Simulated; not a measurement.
# Ir2, PBE: a self-consistent calculation at fixed positions

Program: an electronic-structure code (development build), plane waves with its own PAW datasets. The cell is a known structure type with other elements put in, at an estimated volume. It was generated, and needn't be a real material.

## Input

Lengths are in Å, energies in eV and positions fractional. Keys for the starting density, mixing and convergence are left out.

```yaml
crystal:
  lattice:
    - [1.391498, 2.410142, 0.0]
    - [-1.391498, 2.410142, 0.0]
    - [0.0, 0.0, 4.394472]
  atoms:
    - { symbol: Ir, position: [0.33333, 0.33334, 0.25] }
    - { symbol: Ir, position: [0.66666, 0.66667, 0.75] }
kpoints:
  mp_grid: { grid: [7, 7, 4], shift: [0.0, 0.0, 0.0] }
magnetization:
  spin_polarized: false
scf:
  occupations: { method: fermi_dirac }
  lower_state_search: "off"
hamiltonian:
  pseudopotentials: { kind: paw }
  xc: pbe
basis:
  ecutwfc: 420
```

## Result

- Free energy: -23870.5601 eV per cell, -11935.2800 eV per atom (its zero depends on the PAW datasets)
- Energy extrapolated to zero smearing: -23870.5347 eV per cell
- Valence electrons: 34
- k-points at the start of the run: 24
- Spin: not polarised

Electrons near each atom are the smooth valence density's integral over a sphere (radii in Å: Ir 1.40). The spheres may overlap, only waves up to 11 Å⁻¹ are summed, and the values aren't ionic charges.

| Atom | Electrons |
|---|---|
| Ir 1 | 16.10 |
| Ir 2 | 16.10 |

Long-wave Fourier components of the smooth valence density, as its integral over the cell times exp(-iG·r), in electrons:

| h k l | d, Å | Re | Im |
|---|---|---|---|
| 0 1 0 | 2.410 | -7.63 | 0.00 |
| 1 0 0 | 2.410 | -7.63 | 0.00 |
| 1 1 0 | 2.410 | -7.63 | 0.00 |
| 0 0 2 | 2.197 | -13.3 | 0.00 |
| 0 1 1 | 2.113 | -10.8 | 0.00 |
| 0 1 -1 | 2.113 | 10.8 | 0.00 |
| 1 0 1 | 2.113 | -10.8 | 0.00 |
| 1 0 -1 | 2.113 | 10.8 | 0.00 |
| 1 1 1 | 2.113 | 10.8 | 0.00 |
| 1 1 -1 | 2.113 | -10.8 | 0.00 |
| 0 1 2 | 1.624 | 3.60 | 0.00 |
| 0 1 -2 | 1.624 | 3.60 | 0.00 |
| 1 0 2 | 1.624 | 3.60 | 0.00 |
| 1 0 -2 | 1.624 | 3.60 | 0.00 |

This state isn't known to be the ground state.
